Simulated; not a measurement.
# Tl2B2O8, a composed functional: a self-consistent calculation at fixed positions

Program: an electronic-structure code (development build), plane waves with its own PAW datasets. The cell is a known structure type with other elements put in, at an estimated volume. It was generated, and needn't be a real material.

## Input

Lengths are in Å, energies in eV and positions fractional. Keys for the starting density, mixing and convergence are left out.

```yaml
crystal:
  lattice:
    - [-3.306926, 3.306926, 2.914135]
    - [3.306926, -3.306926, 2.914135]
    - [3.306926, 3.306926, -2.914135]
  atoms:
    - { symbol: Tl, position: [0.875, 0.125, 0.75] }
    - { symbol: Tl, position: [0.125, 0.875, 0.25] }
    - { symbol: B, position: [0.625, 0.375, 0.25] }
    - { symbol: B, position: [0.375, 0.625, 0.75] }
    - { symbol: O, position: [0.2706, 0.1994, 0.0712] }
    - { symbol: O, position: [0.1994, 0.6282, 0.9288] }
    - { symbol: O, position: [0.6282, 0.1994, 0.4288] }
    - { symbol: O, position: [0.1994, 0.2706, 0.5712] }
    - { symbol: O, position: [0.7294, 0.8006, 0.9288] }
    - { symbol: O, position: [0.8006, 0.7294, 0.4288] }
    - { symbol: O, position: [0.3718, 0.8006, 0.5712] }
    - { symbol: O, position: [0.8006, 0.3718, 0.0712] }
kpoints:
  mp_grid: { grid: [4, 4, 4], shift: [0.0, 0.0, 0.0] }
magnetization:
  spin_polarized: false
scf:
  occupations: { method: methfessel_paxton, width: 0.1049 }
  lower_state_search: "off"
hamiltonian:
  pseudopotentials: { kind: paw }
  xc: { exchange: r2scan, correlation: pbe }
basis:
  ecutwfc: 500
```

## Result

- Free energy: -27763.1911 eV per cell, -2313.5993 eV per atom (its zero depends on the PAW datasets)
- Energy extrapolated to zero smearing: -27763.1885 eV per cell
- Valence electrons: 80
- k-points at the start of the run: 13
- Spin: not polarised

Electrons near each atom are the smooth valence density's integral over a sphere (radii in Å: Tl 1.40, B 1.15, O 0.95). The spheres may overlap, only waves up to 11 Å⁻¹ are summed, and the values aren't ionic charges.

| Atom | Electrons |
|---|---|
| Tl 1 | 11.45 |
| Tl 2 | 11.45 |
| B 3 | 3.96 |
| B 4 | 3.96 |
| O 5 | 5.69 |
| O 6 | 5.69 |
| O 7 | 5.69 |
| O 8 | 5.69 |
| O 9 | 5.69 |
| O 10 | 5.69 |
| O 11 | 5.69 |
| O 12 | 5.69 |

Long-wave Fourier components of the smooth valence density, as its integral over the cell times exp(-iG·r), in electrons:

| h k l | d, Å | Re | Im |
|---|---|---|---|
| 0 1 0 | 4.373 | 8.39 | 0.00 |
| 0 1 -1 | 4.373 | -8.39 | 0.00 |
| 1 0 0 | 4.373 | 8.39 | 0.00 |
| 1 0 -1 | 4.373 | 8.39 | 0.00 |
| 1 -1 1 | 3.307 | -24.4 | 0.00 |
| 1 -1 -1 | 3.307 | 24.4 | 0.00 |
| 0 1 -2 | 2.638 | 2.64 | 0.00 |
| 1 0 -2 | 2.638 | 2.64 | 0.00 |
| 1 -2 0 | 2.638 | 2.64 | 0.00 |
| 0 1 1 | 2.638 | -2.64 | 0.00 |
| 1 0 1 | 2.638 | 2.64 | 0.00 |
| 1 -2 1 | 2.638 | 2.64 | 0.00 |
| 2 -1 0 | 2.638 | 2.64 | 0.00 |
| 2 -1 -1 | 2.638 | -2.64 | 0.00 |

This state isn't known to be the ground state.
